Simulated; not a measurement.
# HgAg2C4, PBE: a self-consistent calculation at fixed positions

Program: an electronic-structure code (development build), plane waves with its own PAW datasets. The cell is a known structure type with other elements put in, at an estimated volume. It was generated, and needn't be a real material.

## Input

Lengths are in Å, energies in eV and positions fractional. Keys for the starting density, mixing and convergence are left out.

```yaml
crystal:
  lattice:
    - [4.654775, 0.0, 0.0]
    - [0.0, 4.654775, 0.0]
    - [0.0, 0.0, 4.654775]
  atoms:
    - { symbol: Hg, position: [0.0, 0.0, 0.0] }
    - { symbol: Ag, position: [0.0, 0.5, 0.5] }
    - { symbol: Ag, position: [0.5, 0.0, 0.5] }
    - { symbol: C, position: [0.27, 0.27, 0.225] }
    - { symbol: C, position: [0.27, 0.73, 0.775] }
    - { symbol: C, position: [0.73, 0.73, 0.225] }
    - { symbol: C, position: [0.73, 0.27, 0.775] }
kpoints:
  mp_grid: { grid: [4, 4, 4], shift: [0.5, 0.5, 0.5] }
magnetization:
  spin_polarized: false
scf:
  occupations: { method: fermi_dirac }
  lower_state_search: "off"
hamiltonian:
  pseudopotentials: { kind: paw }
  xc: pbe
basis:
  ecutwfc: 420
```

## Result

- Free energy: -29977.8536 eV per cell, -4282.5505 eV per atom (its zero depends on the PAW datasets)
- Energy extrapolated to zero smearing: -29977.7755 eV per cell
- Valence electrons: 74
- k-points at the start of the run: 6
- Spin: not polarised

Electrons near each atom are the smooth valence density's integral over a sphere (radii in Å: Hg 1.40, Ag 1.40, C 1.06). The spheres may overlap, only waves up to 11 Å⁻¹ are summed, and the values aren't ionic charges.

| Atom | Electrons |
|---|---|
| Hg 1 | 19.17 |
| Ag 2 | 18.48 |
| Ag 3 | 18.48 |
| C 4 | 3.51 |
| C 5 | 3.51 |
| C 6 | 3.51 |
| C 7 | 3.51 |

Long-wave Fourier components of the smooth valence density, as its integral over the cell times exp(-iG·r), in electrons:

| h k l | d, Å | Re | Im |
|---|---|---|---|
| 0 0 1 | 4.655 | -13.3 | 0.00 |
| 0 1 0 | 4.655 | 14.3 | 0.00 |
| 1 0 0 | 4.655 | 14.3 | 0.00 |
| 0 1 1 | 3.291 | 13.1 | 0.00 |
| 0 1 -1 | 3.291 | 13.1 | 0.00 |
| 1 0 1 | 3.291 | 13.1 | 0.00 |
| 1 0 -1 | 3.291 | 13.1 | 0.00 |
| 1 1 0 | 3.291 | -13.2 | 0.00 |
| 1 -1 0 | 3.291 | -13.2 | 0.00 |
| 1 1 1 | 2.687 | 34.1 | 7.60 |
| 1 1 -1 | 2.687 | 34.1 | -7.60 |
| 1 -1 1 | 2.687 | 34.1 | -7.60 |
| 1 -1 -1 | 2.687 | 34.1 | 7.60 |
| 0 0 2 | 2.327 | 23.7 | 0.00 |

This state isn't known to be the ground state.
